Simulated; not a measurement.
# Ni3Se2B2Y2Cu6, PBE: a self-consistent calculation at fixed positions

Program: an electronic-structure code (development build), plane waves with its own PAW datasets. The cell is a stack of two films. It was generated, and needn't be a real material.

## Input

Lengths are in Å, energies in eV and positions fractional. Keys for the starting density, mixing and convergence are left out.

```yaml
crystal:
  lattice:
    - [4.911153, -0.011721, 0.010617]
    - [2.445424, 4.24038, 0.005458]
    - [0.028087, 0.000455, 13.02641]
  atoms:
    - { symbol: Ni, position: [0.016292, 0.406432, 0.136616] }
    - { symbol: Ni, position: [0.532973, 0.45217, 0.129987] }
    - { symbol: Ni, position: [0.039366, 0.917504, 0.13202] }
    - { symbol: Se, position: [0.152308, 0.61494, 0.24449] }
    - { symbol: Se, position: [0.858798, 0.2608, 0.022467] }
    - { symbol: B, position: [0.520602, 0.977984, 0.141936] }
    - { symbol: B, position: [0.851855, 0.294689, 0.298791] }
    - { symbol: "Y", position: [0.200967, 0.891443, 0.532226] }
    - { symbol: "Y", position: [0.549588, 0.251789, 0.84338] }
    - { symbol: Cu, position: [0.53254, 0.260573, 0.365466] }
    - { symbol: Cu, position: [0.883369, 0.580061, 0.673505] }
    - { symbol: Cu, position: [0.563586, 0.221163, 0.608621] }
    - { symbol: Cu, position: [0.877078, 0.573931, 0.921841] }
    - { symbol: Cu, position: [0.864456, 0.563342, 0.430965] }
    - { symbol: Cu, position: [0.219214, 0.932726, 0.762514] }
kpoints:
  mp_grid: { grid: [4, 4, 2], shift: [0.5, 0.5, 0.0] }
magnetization:
  spin_polarized: false
scf:
  occupations: { method: fermi_dirac }
  lower_state_search: "off"
hamiltonian:
  pseudopotentials: { kind: paw }
  xc: pbe
basis:
  ecutwfc: 420
```

## Result

- Free energy: -76207.5262 eV per cell, -5080.5017 eV per atom (its zero depends on the PAW datasets)
- Energy extrapolated to zero smearing: -76207.3990 eV per cell
- Valence electrons: 228
- k-points at the start of the run: 16
- Spin: not polarised

Electrons near each atom are the smooth valence density's integral over a sphere (radii in Å: Ni 1.38, Se 1.40, B 1.15, Y 1.40, Cu 1.40). The spheres may overlap, only waves up to 11 Å⁻¹ are summed, and the values aren't ionic charges.

| Atom | Electrons |
|---|---|
| Ni 1 | 18.84 |
| Ni 2 | 18.53 |
| Ni 3 | 18.77 |
| Se 4 | 15.98 |
| Se 5 | 16.67 |
| B 6 | 2.21 |
| B 7 | 2.49 |
| Y 8 | 8.70 |
| Y 9 | 8.76 |
| Cu 10 | 18.59 |
| Cu 11 | 18.10 |
| Cu 12 | 18.23 |
| Cu 13 | 18.70 |
| Cu 14 | 18.30 |
| Cu 15 | 18.22 |

Long-wave Fourier components of the smooth valence density, as its integral over the cell times exp(-iG·r), in electrons:

| h k l | d, Å | Re | Im |
|---|---|---|---|
| 0 0 1 | 13.026 | 13.5 | -17.3 |
| 0 0 2 | 6.513 | -8.22 | -34.7 |
| 0 0 3 | 4.342 | -9.32 | -26.8 |
| 1 0 0 | 4.260 | 32.3 | 23.1 |
| 0 1 0 | 4.246 | -45.4 | -18.3 |
| 1 1 0 | 4.243 | 6.02 | 6.12 |
| 1 0 1 | 4.054 | 23.2 | -6.63 |
| 1 0 -1 | 4.045 | 33.0 | 8.05 |
| 1 1 1 | 4.038 | 38.3 | -39.2 |
| 0 1 1 | 4.037 | -18.1 | 22.1 |
| 0 1 -1 | 4.037 | 3.15 | -26.7 |
| 1 1 -1 | 4.030 | -4.44 | -3.28 |
| 1 0 2 | 3.571 | -5.53 | 21.6 |
| 1 1 2 | 3.561 | -7.60 | -39.2 |

This state isn't known to be the ground state.
